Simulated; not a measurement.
# Zn4P4Ca2, PBE: a self-consistent calculation at fixed positions

Program: an electronic-structure code (development build), plane waves with its own PAW datasets. The cell is disordered. It was generated, and needn't be a real material.

## Input

Lengths are in Å, energies in eV and positions fractional. Keys for the starting density, mixing and convergence are left out.

```yaml
crystal:
  lattice:
    - [5.263033, -0.07081, 0.363882]
    - [-0.121961, 5.946908, -0.247888]
    - [0.11697, 0.423534, 6.224442]
  atoms:
    - { symbol: Zn, position: [0.167876, 0.545768, 0.009254] }
    - { symbol: Zn, position: [0.70594, 0.114152, 0.3283] }
    - { symbol: Zn, position: [0.885979, 0.893143, 0.006258] }
    - { symbol: Zn, position: [0.24746, 0.238382, 0.295415] }
    - { symbol: P, position: [0.934286, 0.093745, 0.654463] }
    - { symbol: P, position: [0.296182, 0.557521, 0.547943] }
    - { symbol: P, position: [0.507459, 0.715399, 0.220565] }
    - { symbol: P, position: [0.069509, 0.838905, 0.362116] }
    - { symbol: Ca, position: [0.409646, 0.969866, 0.796445] }
    - { symbol: Ca, position: [0.779835, 0.54391, 0.695185] }
kpoints:
  mp_grid: { grid: [4, 3, 3], shift: [0.0, 0.0, 0.5] }
magnetization:
  spin_polarized: false
scf:
  occupations: { method: fermi_dirac }
  lower_state_search: "off"
hamiltonian:
  pseudopotentials: { kind: paw }
  xc: pbe
basis:
  ecutwfc: 420
```

## Result

- Free energy: -19933.0473 eV per cell, -1993.3047 eV per atom (its zero depends on the PAW datasets)
- Energy extrapolated to zero smearing: -19932.9750 eV per cell
- Valence electrons: 88
- k-points at the start of the run: 19
- Spin: not polarised

Electrons near each atom are the smooth valence density's integral over a sphere (radii in Å: Zn 1.40, P 1.39, Ca 1.40). The spheres may overlap, only waves up to 11 Å⁻¹ are summed, and the values aren't ionic charges.

| Atom | Electrons |
|---|---|
| Zn 1 | 11.25 |
| Zn 2 | 11.29 |
| Zn 3 | 11.48 |
| Zn 4 | 11.26 |
| P 5 | 4.60 |
| P 6 | 4.57 |
| P 7 | 4.49 |
| P 8 | 4.57 |
| Ca 9 | 8.51 |
| Ca 10 | 8.53 |

Long-wave Fourier components of the smooth valence density, as its integral over the cell times exp(-iG·r), in electrons:

| h k l | d, Å | Re | Im |
|---|---|---|---|
| 0 0 1 | 6.214 | 5.27 | -7.57 |
| 0 1 0 | 5.947 | 7.92 | 1.98 |
| 1 0 0 | 5.252 | 7.19 | -2.44 |
| 0 1 1 | 4.360 | -13.0 | 7.33 |
| 0 1 -1 | 4.235 | 11.0 | 19.3 |
| 1 0 1 | 4.197 | 3.15 | -4.13 |
| 1 -1 0 | 4.015 | 0.87 | 7.64 |
| 1 1 0 | 3.862 | -6.73 | 16.2 |
| 1 0 -1 | 3.849 | 13.2 | -4.43 |
| 1 -1 1 | 3.448 | 11.4 | -2.31 |
| 1 1 1 | 3.410 | 11.3 | 10.8 |
| 1 -1 -1 | 3.302 | -8.97 | 11.2 |
| 1 1 -1 | 3.164 | -17.7 | 12.7 |
| 0 0 2 | 3.107 | -5.44 | 7.70 |

This state isn't known to be the ground state.
